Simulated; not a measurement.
# La3Sn7Co2, PBE: a self-consistent calculation at fixed positions

Program: an electronic-structure code (development build), plane waves with its own PAW datasets. The cell is a slab in vacuum. It was generated, and needn't be a real material.

## Input

Lengths are in Å, energies in eV and positions fractional. Keys for the starting density, mixing and convergence are left out.

```yaml
crystal:
  lattice:
    - [4.601037, 0.0, 0.0]
    - [0.127861, -4.647675, 0.0]
    - [0.0, 0.0, 24.197241]
  atoms:
    - { symbol: La, position: [0.463673, 0.977887, 0.307543] }
    - { symbol: La, position: [0.967747, 0.969428, 0.154751] }
    - { symbol: Sn, position: [0.502067, 0.469397, 0.416341] }
    - { symbol: Sn, position: [0.923752, 0.444726, 0.04278] }
    - { symbol: La, position: [0.942183, 0.470559, 0.518729] }
    - { symbol: Sn, position: [0.430348, 0.959583, 0.53156] }
    - { symbol: Sn, position: [0.420979, 0.499927, 0.194861] }
    - { symbol: Sn, position: [0.046407, 0.465894, 0.279179] }
    - { symbol: Sn, position: [0.454444, 0.015629, 0.05129] }
    - { symbol: Sn, position: [0.962375, 0.917946, 0.410252] }
    - { symbol: Co, position: [0.499015, 0.497823, 0.095271] }
    - { symbol: Co, position: [0.91673, 0.475246, 0.36305] }
kpoints:
  mp_grid: { grid: [4, 4, 1], shift: [0.0, 0.5, 0.0] }
magnetization:
  spin_polarized: false
scf:
  occupations: { method: fermi_dirac }
  lower_state_search: "off"
hamiltonian:
  pseudopotentials: { kind: paw }
  xc: pbe
basis:
  ecutwfc: 420
```

## Result

- Free energy: -71173.4308 eV per cell, -5931.1192 eV per atom (its zero depends on the PAW datasets)
- Energy extrapolated to zero smearing: -71173.2262 eV per cell
- Valence electrons: 165
- k-points at the start of the run: 8
- Spin: not polarised

Electrons near each atom are the smooth valence density's integral over a sphere (radii in Å: La 1.40, Sn 1.40, Co 1.39). The spheres may overlap, only waves up to 11 Å⁻¹ are summed, and the values aren't ionic charges.

| Atom | Electrons |
|---|---|
| La 1 | 8.22 |
| La 2 | 8.17 |
| Sn 3 | 12.35 |
| Sn 4 | 12.27 |
| La 5 | 8.22 |
| Sn 6 | 12.21 |
| Sn 7 | 12.42 |
| Sn 8 | 12.67 |
| Sn 9 | 12.29 |
| Sn 10 | 12.33 |
| Co 11 | 16.84 |
| Co 12 | 17.26 |

Long-wave Fourier components of the smooth valence density, as its integral over the cell times exp(-iG·r), in electrons:

| h k l | d, Å | Re | Im |
|---|---|---|---|
| 0 0 1 | 24.197 | -14.1 | -86.4 |
| 0 0 2 | 12.099 | 26.4 | -4.22 |
| 0 0 3 | 8.066 | 3.26 | -39.6 |
| 0 0 4 | 6.049 | -9.22 | -28.8 |
| 0 0 5 | 4.839 | -2.71 | -2.05 |
| 0 1 0 | 4.648 | -34.4 | -2.55 |
| 1 0 0 | 4.599 | -5.74 | 1.27 |
| 0 1 1 | 4.564 | -7.25 | 22.7 |
| 0 1 -1 | 4.564 | -3.10 | -35.7 |
| 1 0 1 | 4.518 | -16.6 | -5.62 |
| 1 0 -1 | 4.518 | -16.2 | -0.41 |
| 0 1 2 | 4.339 | 8.10 | -3.91 |
| 0 1 -2 | 4.339 | 10.5 | 3.64 |
| 1 0 2 | 4.299 | -21.1 | 36.6 |

This state isn't known to be the ground state.
